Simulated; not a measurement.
# Co2Ge2S2, r2SCAN: a self-consistent calculation at fixed positions

Program: an electronic-structure code (development build), plane waves with its own PAW datasets. The cell is a known structure type with other elements put in, at an estimated volume. It was generated, and needn't be a real material.

## Input

Lengths are in Å, energies in eV and positions fractional. Keys for the starting density, mixing and convergence are left out.

```yaml
crystal:
  lattice:
    - [3.951155, 0.0, 0.0]
    - [0.0, 3.951155, 0.0]
    - [0.0, 0.0, 6.504719]
  atoms:
    - { symbol: Co, position: [0.0, 0.0, 0.0] }
    - { symbol: Co, position: [0.5, 0.5, 0.0] }
    - { symbol: Ge, position: [0.0, 0.5, 0.83] }
    - { symbol: Ge, position: [0.5, 0.0, 0.17] }
    - { symbol: S, position: [0.0, 0.5, 0.33] }
    - { symbol: S, position: [0.5, 0.0, 0.67] }
kpoints:
  mp_grid: { grid: [5, 5, 3], shift: [0.0, 0.0, 0.0] }
magnetization:
  spin_polarized: false
scf:
  occupations: { method: fermi_dirac }
  lower_state_search: "off"
hamiltonian:
  pseudopotentials: { kind: paw }
  xc: r2scan
basis:
  ecutwfc: 500
```

## Result

- Free energy: -20676.6172 eV per cell, -3446.1029 eV per atom (its zero depends on the PAW datasets)
- Energy extrapolated to zero smearing: -20676.5314 eV per cell
- Valence electrons: 74
- k-points at the start of the run: 12
- Spin: not polarised

Electrons near each atom are the smooth valence density's integral over a sphere (radii in Å: Co 1.39, Ge 1.40, S 1.32). The spheres may overlap, only waves up to 11 Å⁻¹ are summed, and the values aren't ionic charges.

| Atom | Electrons |
|---|---|
| Co 1 | 16.99 |
| Co 2 | 16.99 |
| Ge 3 | 13.17 |
| Ge 4 | 13.17 |
| S 5 | 5.00 |
| S 6 | 5.00 |

Long-wave Fourier components of the smooth valence density, as its integral over the cell times exp(-iG·r), in electrons:

| h k l | d, Å | Re | Im |
|---|---|---|---|
| 0 0 1 | 6.505 | 39.0 | 0.00 |
| 0 1 1 | 3.377 | 0.00 | -12.5 |
| 0 1 -1 | 3.377 | 0.00 | 12.5 |
| 1 0 1 | 3.377 | 0.00 | 12.5 |
| 1 0 -1 | 3.377 | 0.00 | -12.5 |
| 0 0 2 | 3.252 | 12.5 | 0.00 |
| 1 1 0 | 2.794 | 1.54 | 0.00 |
| 1 -1 0 | 2.794 | 1.54 | 0.00 |
| 1 1 1 | 2.567 | 16.3 | 0.00 |
| 1 1 -1 | 2.567 | 16.3 | 0.00 |
| 1 -1 1 | 2.567 | 16.3 | 0.00 |
| 1 -1 -1 | 2.567 | 16.3 | 0.00 |
| 0 1 2 | 2.511 | 0.00 | -17.7 |
| 0 1 -2 | 2.511 | 0.00 | 17.7 |

This state isn't known to be the ground state.
